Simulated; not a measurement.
# Li4Sn2Zn2Be2Br2O2, PBEsol: a self-consistent calculation at fixed positions

Program: an electronic-structure code (development build), plane waves with its own PAW datasets. The cell is a stack of two films. It was generated, and needn't be a real material.

## Input

Lengths are in Å, energies in eV and positions fractional. Keys for the starting density, mixing and convergence are left out.

```yaml
crystal:
  lattice:
    - [4.824825, 0.14965, -0.006773]
    - [0.207251, 6.903904, -0.039312]
    - [-0.010361, -0.043422, 7.501101]
  atoms:
    - { symbol: Li, position: [0.816338, 0.608788, 0.162317] }
    - { symbol: Li, position: [0.323928, 0.11704, 0.449724] }
    - { symbol: Li, position: [0.841252, 0.117029, 0.162265] }
    - { symbol: Li, position: [0.316269, 0.597462, 0.452959] }
    - { symbol: Sn, position: [0.315058, 0.379791, 0.15967] }
    - { symbol: Sn, position: [0.829227, 0.873289, 0.469322] }
    - { symbol: Zn, position: [0.304905, 0.873989, 0.16067] }
    - { symbol: Zn, position: [0.813546, 0.372675, 0.444454] }
    - { symbol: Be, position: [0.545346, 0.525831, 0.902709] }
    - { symbol: Be, position: [0.084956, 0.183648, 0.887243] }
    - { symbol: Br, position: [0.55801, 0.977308, 0.88444] }
    - { symbol: Br, position: [0.047066, 0.749277, 0.895284] }
    - { symbol: O, position: [0.831269, 0.360008, 0.707035] }
    - { symbol: O, position: [0.322175, 0.357591, 0.705843] }
kpoints:
  mp_grid: { grid: [4, 3, 3], shift: [0.0, 0.0, 0.5] }
magnetization:
  spin_polarized: false
scf:
  occupations: { method: fermi_dirac }
  lower_state_search: "off"
hamiltonian:
  pseudopotentials: { kind: paw }
  xc: pbesol
basis:
  ecutwfc: 420
```

## Result

- Free energy: -26044.6804 eV per cell, -1860.3343 eV per atom (its zero depends on the PAW datasets)
- Energy extrapolated to zero smearing: -26044.5915 eV per cell
- Valence electrons: 94
- k-points at the start of the run: 19
- Spin: not polarised

Electrons near each atom are the smooth valence density's integral over a sphere (radii in Å: Li 1.40, Sn 1.40, Zn 1.40, Be 1.31, Br 1.40, O 0.95). The spheres may overlap, only waves up to 11 Å⁻¹ are summed, and the values aren't ionic charges.

| Atom | Electrons |
|---|---|
| Li 1 | 2.83 |
| Li 2 | 2.58 |
| Li 3 | 2.76 |
| Li 4 | 2.59 |
| Sn 5 | 12.30 |
| Sn 6 | 12.13 |
| Zn 7 | 11.14 |
| Zn 8 | 11.15 |
| Be 9 | 1.33 |
| Be 10 | 1.30 |
| Br 11 | 6.13 |
| Br 12 | 6.13 |
| O 13 | 5.40 |
| O 14 | 5.34 |

Long-wave Fourier components of the smooth valence density, as its integral over the cell times exp(-iG·r), in electrons:

| h k l | d, Å | Re | Im |
|---|---|---|---|
| 0 0 1 | 7.501 | -3.78 | -11.7 |
| 0 1 0 | 6.894 | -2.96 | -3.43 |
| 0 1 -1 | 5.105 | -0.11 | 7.12 |
| 0 1 1 | 5.047 | 7.46 | 3.27 |
| 1 0 0 | 4.818 | 1.88 | -0.88 |
| 1 1 0 | 4.067 | -1.15 | 5.32 |
| 1 0 -1 | 4.058 | -0.59 | -24.0 |
| 1 0 1 | 4.050 | -17.9 | -18.3 |
| 1 -1 0 | 3.841 | -2.02 | -2.17 |
| 0 0 2 | 3.750 | 2.60 | -4.84 |
| 1 1 -1 | 3.588 | 1.84 | 4.94 |
| 1 1 1 | 3.563 | -4.58 | -1.67 |
| 0 2 0 | 3.447 | -0.44 | 38.2 |
| 1 -1 1 | 3.425 | -3.04 | -1.99 |

This state isn't known to be the ground state.
